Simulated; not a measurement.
# Ag3Ca3As3, r2SCAN: a self-consistent calculation at fixed positions

Program: an electronic-structure code (development build), plane waves with its own PAW datasets. The cell is strained, with displaced atoms. It was generated, and needn't be a real material. It carries a charge of -1 e.

## Input

Lengths are in Å, energies in eV and positions fractional. Keys for the starting density, mixing and convergence are left out.

```yaml
crystal:
  lattice:
    - [7.402133, -0.096029, 0.042908]
    - [-3.78423, 6.280095, -0.246732]
    - [0.025433, -0.154185, 4.245181]
  atoms:
    - { symbol: Ag, position: [0.284902, 0.02172, 0.021642], spin: 0.1111 }
    - { symbol: Ag, position: [0.755193, 0.755855, 0.995872], spin: 0.1111 }
    - { symbol: Ag, position: [0.986325, 0.233126, 0.967873], spin: 0.1111 }
    - { symbol: Ca, position: [0.58374, 0.01309, 0.479354], spin: 0.1111 }
    - { symbol: Ca, position: [0.43072, 0.437018, 0.50479], spin: 0.1111 }
    - { symbol: Ca, position: [0.009068, 0.57927, 0.526067], spin: 0.1111 }
    - { symbol: As, position: [0.335411, 0.671933, 0.0098], spin: 0.1111 }
    - { symbol: As, position: [0.675371, 0.331024, 0.018112], spin: 0.1111 }
    - { symbol: As, position: [0.014191, 0.019605, 0.532985], spin: 0.1111 }
kpoints:
  mp_grid: { grid: [3, 3, 4], shift: [0.0, 0.5, 0.0] }
magnetization:
  spin_polarized: true
scf:
  occupations: { method: fermi_dirac, width: 0.066 }
hamiltonian:
  pseudopotentials: { kind: paw }
  xc: r2scan
basis:
  ecutwfc: 500
total_charge: -1.0
```

## Result

- Free energy: -42865.6102 eV per cell, -4762.8456 eV per atom (its zero depends on the PAW datasets)
- Energy extrapolated to zero smearing: -42865.5877 eV per cell
- Valence electrons: 133
- k-points at the start of the run: 19
- Spin: collinear, with every site's spin moment under 0.01 μB

Electrons near each atom are the smooth valence density's integral over a sphere (radii in Å: Ag 1.40, Ca 1.40, As 1.40). The spheres may overlap, only waves up to 11 Å⁻¹ are summed, and the values aren't ionic charges.

| Atom | Electrons |
|---|---|
| Ag 1 | 18.16 |
| Ag 2 | 18.10 |
| Ag 3 | 18.22 |
| Ca 4 | 8.54 |
| Ca 5 | 8.50 |
| Ca 6 | 8.49 |
| As 7 | 14.23 |
| As 8 | 14.27 |
| As 9 | 14.22 |

Long-wave Fourier components of the smooth valence density, as the integral over the cell of the density times exp(-iG·r), in electrons:

| h k l | d, Å | Re | Im |
|---|---|---|---|
| 1 -1 0 | 6.432 | 8.25 | 1.32 |
| 1 0 0 | 6.289 | 7.84 | 1.31 |
| 0 1 0 | 6.218 | 13.1 | -3.69 |
| 0 0 1 | 4.237 | 36.7 | 2.20 |
| 2 -1 0 | 3.700 | 11.8 | 20.2 |
| 1 -2 0 | 3.657 | 12.8 | -15.6 |
| 0 1 -1 | 3.625 | -2.18 | 0.24 |
| 1 -1 1 | 3.616 | -9.32 | 3.64 |
| 1 1 0 | 3.578 | 10.8 | -17.8 |
| 1 0 -1 | 3.560 | -4.40 | -5.24 |
| 1 0 1 | 3.470 | -6.68 | 10.7 |
| 1 -1 -1 | 3.465 | -0.29 | -4.25 |
| 0 1 1 | 3.389 | 0.69 | -0.31 |
| 2 -2 0 | 3.216 | 1.94 | 4.41 |

This state isn't known to be the ground state.
